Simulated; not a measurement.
# Ge4Pr2, PBE +U: a self-consistent calculation at fixed positions

Program: an electronic-structure code (development build), plane waves with its own PAW datasets. The cell is a known structure type with other elements put in, at an estimated volume. It was generated, and needn't be a real material.

## Input

Lengths are in Å, energies in eV and positions fractional. Keys for the starting density, mixing and convergence are left out.

```yaml
crystal:
  lattice:
    - [0.0, 3.0394585, 3.0394585]
    - [6.07891701, 0.0, 6.07891701]
    - [3.0394585, 3.0394585, 0.0]
  atoms:
    - { symbol: Ge, position: [0.25, 0.125, 0.25] }
    - { symbol: Ge, position: [0.25, 0.625, 0.25] }
    - { symbol: Ge, position: [0.75, 0.375, 0.75] }
    - { symbol: Ge, position: [0.75, 0.875, 0.75] }
    - { symbol: Pr, position: [0.0, 0.0, 0.0], spin: 2.0 }
    - { symbol: Pr, position: [0.0, 0.5, 0.0], spin: 2.0 }
kpoints:
  mp_grid: { grid: [5, 3, 5], shift: [0.5, 0.0, 0.5] }
magnetization:
  spin_polarized: true
scf:
  occupations: { method: cold, width: 0.2032 }
hamiltonian:
  pseudopotentials: { kind: paw }
  xc: pbe
  hubbard: { projectors: atomic, sites: [{ species: Pr, l: f, u_eff: 5.82 }] }
basis:
  ecutwfc: 420
```

## Result

- Free energy: -31042.5388 eV per cell, -5173.7565 eV per atom (its zero depends on the PAW datasets)
- Energy extrapolated to zero smearing: -31042.5368 eV per cell
- Valence electrons: 82
- k-points at the start of the run: 38 (the crystal's symmetry wasn't imposed)
- Spin: collinear
- Total spin moment of the cell: about 3.9 μB

Electrons near each atom are the smooth valence density's integral over a sphere (radii in Å: Ge 1.40, Pr 1.40). The spheres may overlap, only waves up to 11 Å⁻¹ are summed, and the values aren't ionic charges. The spin moments are the program's own, from other spheres that don't overlap.

| Atom | Electrons | Spin moment, μB |
|---|---|---|
| Ge 1 | 13.26 | -0.01 |
| Ge 2 | 13.26 | -0.01 |
| Ge 3 | 13.26 | -0.01 |
| Ge 4 | 13.26 | -0.01 |
| Pr 5 | 11.17 | 1.86 |
| Pr 6 | 11.17 | 1.86 |

Long-wave Fourier components of the smooth valence density, as the integral over the cell of the density times exp(-iG·r), in electrons:

| h k l | d, Å | Re | Im |
|---|---|---|---|
| 0 2 0 | 3.510 | 13.7 | 0.00 |
| 1 2 1 | 3.510 | 13.7 | 0.00 |
| 0 0 1 | 3.510 | 13.7 | 0.00 |
| 1 0 0 | 3.510 | 13.7 | 0.00 |
| 0 2 1 | 3.039 | -27.6 | 0.00 |
| 1 2 0 | 3.039 | -27.6 | 0.00 |
| 1 0 1 | 3.039 | -27.6 | 0.00 |
| 1 4 1 | 2.149 | 36.5 | 0.00 |
| 0 2 -1 | 2.149 | 36.6 | 0.00 |
| 1 -2 0 | 2.149 | 36.6 | 0.00 |
| 1 0 -1 | 2.149 | 36.6 | 0.00 |
| 1 2 2 | 2.149 | 36.6 | 0.00 |
| 2 2 1 | 2.149 | 36.6 | 0.00 |
| 1 4 0 | 1.833 | 3.31 | 0.00 |

This state isn't known to be the ground state. An open f shell has many self-consistent states, and a run often ends in a higher one.
